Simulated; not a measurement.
# Fe2K2S4, r2SCAN +U: a self-consistent calculation at fixed positions

Program: an electronic-structure code (development build), plane waves with its own PAW datasets. The cell matches entry 1008340 of the Crystallography Open Database, at 1.043 times its volume per atom.

## Input

Lengths are in Å, energies in eV and positions fractional. Keys for the starting density, mixing and convergence are left out.

```yaml
crystal:
  lattice:
    - [3.56353223, 5.67944287, 0.0]
    - [3.56353223, -5.67944287, 0.0]
    - [2.16124072, 0.0, -5.01834375]
  atoms:
    - { symbol: Fe, position: [0.999, 0.001, 0.75] }
    - { symbol: Fe, position: [0.001, 0.999, 0.25] }
    - { symbol: K, position: [0.35, 0.65, 0.75] }
    - { symbol: K, position: [0.65, 0.35, 0.25] }
    - { symbol: S, position: [0.313, 0.083, 0.878] }
    - { symbol: S, position: [0.917, 0.687, 0.622] }
    - { symbol: S, position: [0.687, 0.917, 0.122] }
    - { symbol: S, position: [0.083, 0.313, 0.378] }
kpoints:
  mp_grid: { grid: [3, 3, 4], shift: [0.5, 0.5, 0.5] }
magnetization:
  spin_polarized: true
scf:
  occupations: { method: fermi_dirac }
hamiltonian:
  pseudopotentials: { kind: paw }
  xc: r2scan
  hubbard:
    projectors: all-electron-ortho-atomic
    sites: [{ species: Fe, l: d, u_eff: 2.9 }]
basis:
  ecutwfc: 500
```

## Result

- Free energy: -15685.1299 eV per cell, -1960.6412 eV per atom (its zero depends on the PAW datasets)
- Energy extrapolated to zero smearing: -15685.1298 eV per cell
- Valence electrons: 74
- k-points at the start of the run: 18 (the crystal's symmetry wasn't imposed)
- Spin: collinear
- Total spin moment of the cell: about 0.0 μB

Electrons near each atom are the smooth valence density's integral over a sphere (radii in Å: Fe 1.40, K 1.40, S 1.32). The spheres may overlap, only waves up to 11 Å⁻¹ are summed, and the values aren't ionic charges. The spin moments are the program's own, from other spheres that don't overlap.

| Atom | Electrons | Spin moment, μB |
|---|---|---|
| Fe 1 | 15.57 | 3.60 |
| Fe 2 | 15.57 | -3.60 |
| K 3 | 7.82 | 0.00 |
| K 4 | 7.82 | 0.00 |
| S 5 | 5.39 | 0.03 |
| S 6 | 5.39 | 0.03 |
| S 7 | 5.39 | -0.03 |
| S 8 | 5.39 | -0.03 |

Long-wave Fourier components of the smooth valence density, as its integral over the cell times exp(-iG·r), in electrons:

| h k l | d, Å | Re | Im |
|---|---|---|---|
| 1 -1 0 | 5.679 | 26.3 | 0.00 |
| 0 1 0 | 5.671 | 24.5 | 0.00 |
| 1 0 0 | 5.671 | 24.5 | 0.00 |
| 0 1 1 | 4.627 | -5.36 | 0.00 |
| 1 0 1 | 4.627 | 5.36 | 0.00 |
| 1 -1 1 | 3.761 | -1.62 | 0.00 |
| 1 -1 -1 | 3.761 | 1.62 | 0.00 |
| 1 -2 0 | 3.277 | 31.5 | 0.00 |
| 2 -1 0 | 3.277 | 31.5 | 0.00 |
| 1 1 0 | 3.273 | 24.9 | 0.00 |
| 0 1 -1 | 3.247 | 15.8 | 0.00 |
| 1 0 -1 | 3.247 | -15.8 | 0.00 |
| 1 -2 -1 | 3.033 | 1.35 | 0.00 |
| 2 -1 1 | 3.033 | -1.35 | 0.00 |

This state isn't known to be the ground state.
